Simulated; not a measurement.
# S2, PBE: a self-consistent calculation at fixed positions

Program: an electronic-structure code (development build), plane waves with its own PAW datasets. The system is an isolated atom, molecule or cluster in a periodic box.

## Input

Lengths are in Å, energies in eV and positions fractional. Keys for the starting density, mixing and convergence are left out.

```yaml
crystal:
  lattice:
    - [7.993362, 0.0, 0.0]
    - [0.0, 6.90204, 0.0]
    - [0.0, 0.0, 11.836129]
  atoms:
    - { symbol: S, position: [0.824873, 0.192635, 0.575737] }
    - { symbol: S, position: [0.853676, 0.128141, 0.356812] }
kpoints:
  mp_grid: { grid: [1, 1, 1], shift: [0.0, 0.0, 0.0] }
magnetization:
  spin_polarized: false
scf:
  occupations: { method: fermi_dirac }
  lower_state_search: "off"
hamiltonian:
  pseudopotentials: { kind: paw }
  xc: pbe
basis:
  ecutwfc: 420
```

## Result

- Free energy: -1799.8799 eV per cell, -899.9400 eV per atom (its zero depends on the PAW datasets)
- Energy extrapolated to zero smearing: -1799.7412 eV per cell
- Valence electrons: 12
- k-points at the start of the run: 1
- Spin: not polarised

Electrons near each atom are the smooth valence density's integral over a sphere (radii in Å: S 1.32). The spheres may overlap, only waves up to 11 Å⁻¹ are summed, and the values aren't ionic charges.

| Atom | Electrons |
|---|---|
| S 1 | 4.73 |
| S 2 | 4.73 |

Long-wave Fourier components of the smooth valence density, as its integral over the cell times exp(-iG·r), in electrons:

| h k l | d, Å | Re | Im |
|---|---|---|---|
| 0 0 1 | 11.836 | -8.62 | -1.85 |
| 1 0 0 | 7.993 | 5.56 | 8.86 |
| 0 1 0 | 6.902 | 5.26 | -8.33 |
| 1 0 1 | 6.624 | -2.82 | -7.75 |
| 1 0 -1 | 6.624 | -4.99 | -5.11 |
| 0 1 1 | 5.962 | -4.25 | 4.34 |
| 0 1 -1 | 5.962 | -2.90 | 7.90 |
| 0 0 2 | 5.918 | 1.81 | 0.82 |
| 1 1 0 | 5.224 | 8.77 | 0.02 |
| 1 -1 0 | 5.224 | -3.66 | 7.63 |
| 1 1 1 | 4.779 | -5.75 | -1.25 |
| 1 1 -1 | 4.779 | -6.87 | 1.46 |
| 1 -1 1 | 4.779 | 4.72 | -6.09 |
| 1 -1 -1 | 4.779 | 1.10 | -4.61 |

This state isn't known to be the ground state.
